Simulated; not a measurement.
# Ni2F6Tl2, PBE: a self-consistent calculation at fixed positions

Program: an electronic-structure code (development build), plane waves with its own PAW datasets. The cell is a known structure type with other elements put in, at an estimated volume. It was generated, and needn't be a real material.

## Input

Lengths are in Å, energies in eV and positions fractional. Keys for the starting density, mixing and convergence are left out.

```yaml
crystal:
  lattice:
    - [3.99584467, 0.0, 0.0]
    - [0.0, 3.99584467, 0.0]
    - [0.0, 0.0, 7.99168934]
  atoms:
    - { symbol: Ni, position: [0.0, 0.0, 0.0], spin: 2.0 }
    - { symbol: Ni, position: [0.0, 0.0, 0.5], spin: -2.0 }
    - { symbol: F, position: [0.5, 0.0, 0.0] }
    - { symbol: F, position: [0.5, 0.0, 0.5] }
    - { symbol: F, position: [0.0, 0.5, 0.0] }
    - { symbol: F, position: [0.0, 0.5, 0.5] }
    - { symbol: F, position: [0.0, 0.0, 0.25] }
    - { symbol: F, position: [0.0, 0.0, 0.75] }
    - { symbol: Tl, position: [0.5, 0.5, 0.25] }
    - { symbol: Tl, position: [0.5, 0.5, 0.75] }
kpoints:
  mp_grid: { grid: [5, 5, 3], shift: [0.5, 0.5, 0.5] }
magnetization:
  spin_polarized: true
scf:
  occupations: { method: fermi_dirac, width: 0.011 }
hamiltonian:
  pseudopotentials: { kind: paw }
  xc: pbe
basis:
  ecutwfc: 420
```

## Result

- Free energy: -39417.9251 eV per cell, -3941.7925 eV per atom (its zero depends on the PAW datasets)
- Energy extrapolated to zero smearing: -39417.9251 eV per cell
- Valence electrons: 104
- k-points at the start of the run: 12
- Spin: collinear
- Total spin moment of the cell: about 0.0 μB

Electrons near each atom are the smooth valence density's integral over a sphere (radii in Å: Ni 1.38, F 0.96, Tl 1.40). The spheres may overlap, only waves up to 11 Å⁻¹ are summed, and the values aren't ionic charges. The spin moments are the program's own, from other spheres that don't overlap.

| Atom | Electrons | Spin moment, μB |
|---|---|---|
| Ni 1 | 17.64 | 1.63 |
| Ni 2 | 17.64 | -1.63 |
| F 3 | 6.73 | 0.08 |
| F 4 | 6.73 | -0.08 |
| F 5 | 6.73 | 0.08 |
| F 6 | 6.73 | -0.08 |
| F 7 | 6.72 | 0.00 |
| F 8 | 6.72 | 0.00 |
| Tl 9 | 11.17 | 0.00 |
| Tl 10 | 11.17 | 0.00 |

Long-wave Fourier components of the smooth valence density, as its integral over the cell times exp(-iG·r), in electrons:

| h k l | d, Å | Re | Im |
|---|---|---|---|
| 0 0 2 | 3.996 | 24.4 | 0.00 |
| 0 1 0 | 3.996 | 24.4 | 0.00 |
| 1 0 0 | 3.996 | 24.4 | 0.00 |
| 0 1 2 | 2.825 | 28.5 | 0.00 |
| 0 1 -2 | 2.825 | 28.5 | 0.00 |
| 1 0 2 | 2.825 | 28.5 | 0.00 |
| 1 0 -2 | 2.825 | 28.5 | 0.00 |
| 1 1 0 | 2.825 | 28.5 | 0.00 |
| 1 -1 0 | 2.825 | 28.5 | 0.00 |
| 1 1 2 | 2.307 | -14.1 | 0.00 |
| 1 1 -2 | 2.307 | -14.1 | 0.00 |
| 1 -1 2 | 2.307 | -14.1 | 0.00 |
| 1 -1 -2 | 2.307 | -14.1 | 0.00 |
| 0 0 4 | 1.998 | 52.5 | 0.00 |

This state isn't known to be the ground state.
